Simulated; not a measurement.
# Ti2Gd2Tl2, r2SCAN +U: a self-consistent calculation at fixed positions

Program: an electronic-structure code (development build), plane waves with its own PAW datasets. The cell is a known structure type with other elements put in, then strained and with its atoms displaced. It was generated, and needn't be a real material.

## Input

Lengths are in Å, energies in eV and positions fractional. Keys for the starting density, mixing and convergence are left out.

```yaml
crystal:
  lattice:
    - [4.453904, 0.174029, 0.09453]
    - [0.174029, 4.465081, 0.04826]
    - [0.1785, 0.091129, 8.21017]
  atoms:
    - { symbol: Ti, position: [0.738447, 0.245471, 0.010093] }
    - { symbol: Ti, position: [0.252981, 0.76817, 0.983512] }
    - { symbol: Gd, position: [0.262893, 0.248083, 0.674621] }
    - { symbol: Gd, position: [0.763668, 0.732156, 0.343929] }
    - { symbol: Tl, position: [0.242984, 0.249211, 0.268131] }
    - { symbol: Tl, position: [0.755638, 0.710816, 0.769198] }
kpoints:
  mp_grid: { grid: [4, 4, 3], shift: [0.5, 0.5, 0.5] }
magnetization:
  spin_polarized: false
scf:
  occupations: { method: fermi_dirac, width: 0.0658 }
hamiltonian:
  pseudopotentials: { kind: paw }
  xc: r2scan
  hubbard:
    projectors: all-electron-ortho-atomic
    sites:
      - { species: Gd, l: f, u_eff: 6.04 }
      - { species: Ti, l: d, u_eff: 6.58 }
basis:
  ecutwfc: 500
```

## Result

- Free energy: -46592.3009 eV per cell, -7765.3835 eV per atom (its zero depends on the PAW datasets)
- Energy extrapolated to zero smearing: -46592.2726 eV per cell
- Valence electrons: 86
- k-points at the start of the run: 24
- Spin: not polarised

Electrons near each atom are the smooth valence density's integral over a sphere (radii in Å: Ti 1.40, Gd 1.40, Tl 1.40). The spheres may overlap, only waves up to 11 Å⁻¹ are summed, and the values aren't ionic charges.

| Atom | Electrons |
|---|---|
| Ti 1 | 10.54 |
| Ti 2 | 10.54 |
| Gd 3 | 15.95 |
| Gd 4 | 15.93 |
| Tl 5 | 11.52 |
| Tl 6 | 11.63 |

Eigenvalues of the Hubbard occupation matrices (for one spin):

- Ti 1 3d: 0.04 0.06 0.06 0.12 0.92
- Ti 2 3d: 0.04 0.06 0.08 0.11 0.90
- Gd 3 4f: 0.00 0.00 0.00 0.99 0.99 0.99 0.99
- Gd 4 4f: 0.00 0.00 0.00 0.98 0.99 0.99 0.99

Long-wave Fourier components of the smooth valence density, as its integral over the cell times exp(-iG·r), in electrons:

| h k l | d, Å | Re | Im |
|---|---|---|---|
| 0 0 1 | 8.203 | 5.35 | 1.41 |
| 0 1 0 | 4.454 | -2.35 | -0.39 |
| 1 0 0 | 4.441 | 0.08 | 0.01 |
| 0 0 2 | 4.102 | -13.2 | 6.43 |
| 1 0 1 | 3.975 | 4.84 | -1.14 |
| 0 1 1 | 3.947 | 4.88 | 0.02 |
| 0 1 -1 | 3.883 | -1.52 | 1.51 |
| 1 0 -1 | 3.839 | -6.68 | 2.71 |
| 1 1 0 | 3.274 | -22.5 | -1.73 |
| 1 1 1 | 3.089 | 26.1 | -0.77 |
| 1 0 2 | 3.078 | -17.5 | 3.97 |
| 0 1 2 | 3.047 | -18.0 | 0.84 |
| 1 -1 0 | 3.030 | 20.7 | -5.79 |
| 1 1 -1 | 2.995 | 24.7 | -0.32 |

A later search on this cell and these settings reached a lower state, so the state above isn't the ground state.
